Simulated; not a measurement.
# Ca2Cu2N8, a composed functional: a self-consistent calculation at fixed positions

Program: an electronic-structure code (development build), plane waves with its own PAW datasets. The cell is a known structure type with other elements put in, at an estimated volume. It was generated, and needn't be a real material.

## Input

Lengths are in Å, energies in eV and positions fractional. Keys for the starting density, mixing and convergence are left out.

```yaml
crystal:
  lattice:
    - [0.0, 5.121914, 0.0]
    - [5.121914, 0.0, 0.0]
    - [2.560957, 2.560957, -4.915208]
  atoms:
    - { symbol: Ca, position: [0.25, 0.25, 0.5] }
    - { symbol: Ca, position: [0.75, 0.75, 0.5] }
    - { symbol: Cu, position: [0.5, 0.0, 0.0] }
    - { symbol: Cu, position: [0.0, 0.5, 0.0] }
    - { symbol: "N", position: [0.8038, 0.3038, 0.7438] }
    - { symbol: "N", position: [0.3038, 0.4524, 0.7438] }
    - { symbol: "N", position: [0.4524, 0.9524, 0.7438] }
    - { symbol: "N", position: [0.9524, 0.8038, 0.7438] }
    - { symbol: "N", position: [0.6962, 0.5476, 0.2562] }
    - { symbol: "N", position: [0.1962, 0.6962, 0.2562] }
    - { symbol: "N", position: [0.0476, 0.1962, 0.2562] }
    - { symbol: "N", position: [0.5476, 0.0476, 0.2562] }
kpoints:
  mp_grid: { grid: [4, 4, 4], shift: [0.0, 0.0, 0.0] }
magnetization:
  spin_polarized: false
scf:
  occupations: { method: fermi_dirac }
  lower_state_search: "off"
hamiltonian:
  pseudopotentials: { kind: paw }
  xc: { exchange: r2scan, correlation: pbe }
basis:
  ecutwfc: 500
```

## Result

- Free energy: -19959.3104 eV per cell, -1663.2759 eV per atom (its zero depends on the PAW datasets)
- Energy extrapolated to zero smearing: -19959.1224 eV per cell
- Valence electrons: 98
- k-points at the start of the run: 13
- Spin: not polarised

Electrons near each atom are the smooth valence density's integral over a sphere (radii in Å: Ca 1.40, Cu 1.40, N 1.02). The spheres may overlap, only waves up to 11 Å⁻¹ are summed, and the values aren't ionic charges.

| Atom | Electrons |
|---|---|
| Ca 1 | 9.22 |
| Ca 2 | 9.22 |
| Cu 3 | 20.31 |
| Cu 4 | 20.31 |
| N 5 | 4.59 |
| N 6 | 4.59 |
| N 7 | 4.59 |
| N 8 | 4.59 |
| N 9 | 4.59 |
| N 10 | 4.59 |
| N 11 | 4.59 |
| N 12 | 4.59 |

Long-wave Fourier components of the smooth valence density, as its integral over the cell times exp(-iG·r), in electrons:

| h k l | d, Å | Re | Im |
|---|---|---|---|
| 0 0 1 | 4.915 | 16.7 | 0.00 |
| 1 1 1 | 3.622 | -23.7 | 0.00 |
| 1 -1 0 | 3.622 | -23.7 | 0.00 |
| 1 1 0 | 2.916 | -39.4 | 0.00 |
| 1 1 2 | 2.916 | -39.4 | 0.00 |
| 1 -1 1 | 2.916 | -39.4 | 0.00 |
| 1 -1 -1 | 2.916 | -39.4 | 0.00 |
| 0 2 1 | 2.561 | 22.9 | 0.00 |
| 2 0 1 | 2.561 | 22.9 | 0.00 |
| 0 0 2 | 2.458 | 13.9 | 0.00 |
| 0 2 0 | 2.271 | 16.9 | 0.00 |
| 0 2 2 | 2.271 | 16.9 | 0.00 |
| 2 0 0 | 2.271 | 16.9 | 0.00 |
| 2 0 2 | 2.271 | 16.9 | 0.00 |

This state isn't known to be the ground state.
